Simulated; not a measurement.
# Pt4Hg2Se6, r2SCAN: a self-consistent calculation at fixed positions

Program: an electronic-structure code (development build), plane waves with its own PAW datasets. The cell is strained, with displaced atoms. It was generated, and needn't be a real material.

## Input

Lengths are in Å, energies in eV and positions fractional. Keys for the starting density, mixing and convergence are left out.

```yaml
crystal:
  lattice:
    - [7.368344, -0.167909, 0.04586]
    - [-0.167909, 7.394971, 0.02432]
    - [0.033052, 0.017527, 5.368205]
  atoms:
    - { symbol: Pt, position: [0.983175, 0.998203, 0.024523] }
    - { symbol: Pt, position: [0.501147, 0.99896, 0.995624] }
    - { symbol: Pt, position: [0.990934, 0.499998, 0.025282] }
    - { symbol: Pt, position: [0.494672, 0.491041, 0.024056] }
    - { symbol: Hg, position: [0.330783, 0.673683, 0.348055] }
    - { symbol: Hg, position: [0.685068, 0.329775, 0.649045] }
    - { symbol: Se, position: [0.822754, 0.172882, 0.255886] }
    - { symbol: Se, position: [0.835426, 0.639486, 0.239675] }
    - { symbol: Se, position: [0.366078, 0.181584, 0.232784] }
    - { symbol: Se, position: [0.171734, 0.835172, 0.740461] }
    - { symbol: Se, position: [0.644252, 0.813001, 0.765664] }
    - { symbol: Se, position: [0.159278, 0.355166, 0.761942] }
kpoints:
  mp_grid: { grid: [3, 3, 4], shift: [0.5, 0.5, 0.5] }
magnetization:
  spin_polarized: false
scf:
  occupations: { method: fermi_dirac, width: 0.0209 }
  lower_state_search: "off"
hamiltonian:
  pseudopotentials: { kind: paw }
  xc: r2scan
basis:
  ecutwfc: 500
```

## Result

- Free energy: -110664.6490 eV per cell, -9222.0541 eV per atom (its zero depends on the PAW datasets)
- Energy extrapolated to zero smearing: -110664.6437 eV per cell
- Valence electrons: 208
- k-points at the start of the run: 18
- Spin: not polarised

Electrons near each atom are the smooth valence density's integral over a sphere (radii in Å: Pt 1.40, Hg 1.40, Se 1.40). The spheres may overlap, only waves up to 11 Å⁻¹ are summed, and the values aren't ionic charges.

| Atom | Electrons |
|---|---|
| Pt 1 | 17.04 |
| Pt 2 | 17.37 |
| Pt 3 | 17.69 |
| Pt 4 | 16.79 |
| Hg 5 | 18.56 |
| Hg 6 | 18.52 |
| Se 7 | 15.19 |
| Se 8 | 15.81 |
| Se 9 | 15.25 |
| Se 10 | 14.91 |
| Se 11 | 15.19 |
| Se 12 | 15.13 |

Long-wave Fourier components of the smooth valence density, as the integral over the cell of the density times exp(-iG·r), in electrons:

| h k l | d, Å | Re | Im |
|---|---|---|---|
| 0 1 0 | 7.389 | -9.43 | -0.92 |
| 1 0 0 | 7.362 | -6.18 | 4.09 |
| 0 0 1 | 5.368 | 43.8 | -6.71 |
| 1 -1 0 | 5.338 | -13.4 | -0.06 |
| 1 1 0 | 5.101 | 7.06 | -0.51 |
| 1 0 1 | 4.364 | 9.27 | 1.42 |
| 0 1 1 | 4.357 | 4.32 | 2.04 |
| 0 1 -1 | 4.329 | 11.9 | -3.79 |
| 1 0 -1 | 4.312 | 3.58 | 1.39 |
| 1 -1 1 | 3.793 | 6.82 | -0.57 |
| 1 -1 -1 | 3.777 | 17.1 | 1.34 |
| 1 1 1 | 3.723 | -16.7 | 0.32 |
| 0 2 0 | 3.695 | 0.47 | 2.16 |
| 2 0 0 | 3.681 | 3.73 | 5.90 |

This state isn't known to be the ground state.
